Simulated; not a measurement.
# Nb2Cr2F12, PBE: a self-consistent calculation at fixed positions

Program: an electronic-structure code (development build), plane waves with its own PAW datasets. The cell is strained, with displaced atoms. It was generated, and needn't be a real material.

## Input

Lengths are in Å, energies in eV and positions fractional. Keys for the starting density, mixing and convergence are left out.

```yaml
crystal:
  lattice:
    - [-2.532401, 8.233282, 4.059289]
    - [5.650746, 0.150038, 0.089024]
    - [2.832477, 2.937786, -4.242804]
  atoms:
    - { symbol: Nb, position: [0.994834, 0.995062, 0.002071] }
    - { symbol: Nb, position: [0.497733, 0.998264, 0.496959] }
    - { symbol: Cr, position: [0.254349, 0.49744, 0.250981] }
    - { symbol: Cr, position: [0.748309, 0.500918, 0.750401] }
    - { symbol: F, position: [0.129355, 0.258159, 0.11403] }
    - { symbol: F, position: [0.615865, 0.237715, 0.618729] }
    - { symbol: F, position: [0.123415, 0.763746, 0.120529] }
    - { symbol: F, position: [0.624858, 0.761601, 0.617267] }
    - { symbol: F, position: [0.379429, 0.766349, 0.374276] }
    - { symbol: F, position: [0.876056, 0.755122, 0.875372] }
    - { symbol: F, position: [0.384596, 0.240283, 0.384925] }
    - { symbol: F, position: [0.879174, 0.241028, 0.881411] }
    - { symbol: F, position: [0.109246, 0.222046, 0.664919] }
    - { symbol: F, position: [0.611464, 0.206292, 0.175581] }
    - { symbol: F, position: [0.391082, 0.781603, 0.823166] }
    - { symbol: F, position: [0.889636, 0.779518, 0.328695] }
kpoints:
  mp_grid: { grid: [2, 4, 4], shift: [0.5, 0.5, 0.0] }
magnetization:
  spin_polarized: false
scf:
  occupations: { method: fermi_dirac }
  lower_state_search: "off"
hamiltonian:
  pseudopotentials: { kind: paw }
  xc: pbe
basis:
  ecutwfc: 420
```

## Result

- Free energy: -25564.6378 eV per cell, -1597.7899 eV per atom (its zero depends on the PAW datasets)
- Energy extrapolated to zero smearing: -25564.3882 eV per cell
- Valence electrons: 138
- k-points at the start of the run: 16
- Spin: not polarised

Electrons near each atom are the smooth valence density's integral over a sphere (radii in Å: Nb 1.40, Cr 1.40, F 0.96). The spheres may overlap, only waves up to 11 Å⁻¹ are summed, and the values aren't ionic charges.

| Atom | Electrons |
|---|---|
| Nb 1 | 12.45 |
| Nb 2 | 12.84 |
| Cr 3 | 13.16 |
| Cr 4 | 13.20 |
| F 5 | 6.72 |
| F 6 | 6.74 |
| F 7 | 6.78 |
| F 8 | 6.80 |
| F 9 | 6.76 |
| F 10 | 6.74 |
| F 11 | 6.83 |
| F 12 | 6.80 |
| F 13 | 6.74 |
| F 14 | 6.78 |
| F 15 | 6.78 |
| F 16 | 6.78 |

Long-wave Fourier components of the smooth valence density, as its integral over the cell times exp(-iG·r), in electrons:

| h k l | d, Å | Re | Im |
|---|---|---|---|
| 1 0 0 | 9.175 | -1.07 | 0.22 |
| 0 0 1 | 5.112 | -0.64 | -0.26 |
| 0 1 1 | 4.907 | -0.73 | -0.31 |
| 1 -1 0 | 4.789 | -0.25 | 0.27 |
| 0 1 0 | 4.770 | 3.85 | 0.31 |
| 1 0 1 | 4.734 | 3.72 | 0.77 |
| 1 -1 -1 | 4.627 | 2.83 | 0.02 |
| 2 0 0 | 4.588 | 2.48 | 1.09 |
| 1 0 -1 | 4.238 | 66.3 | -0.45 |
| 1 1 1 | 4.079 | 63.5 | 0.43 |
| 2 -1 0 | 3.863 | 62.2 | 0.71 |
| 1 1 0 | 3.833 | -1.67 | 1.09 |
| 2 0 1 | 3.658 | -0.84 | 0.47 |
| 2 -1 -1 | 3.636 | 1.26 | -0.74 |

This state isn't known to be the ground state.
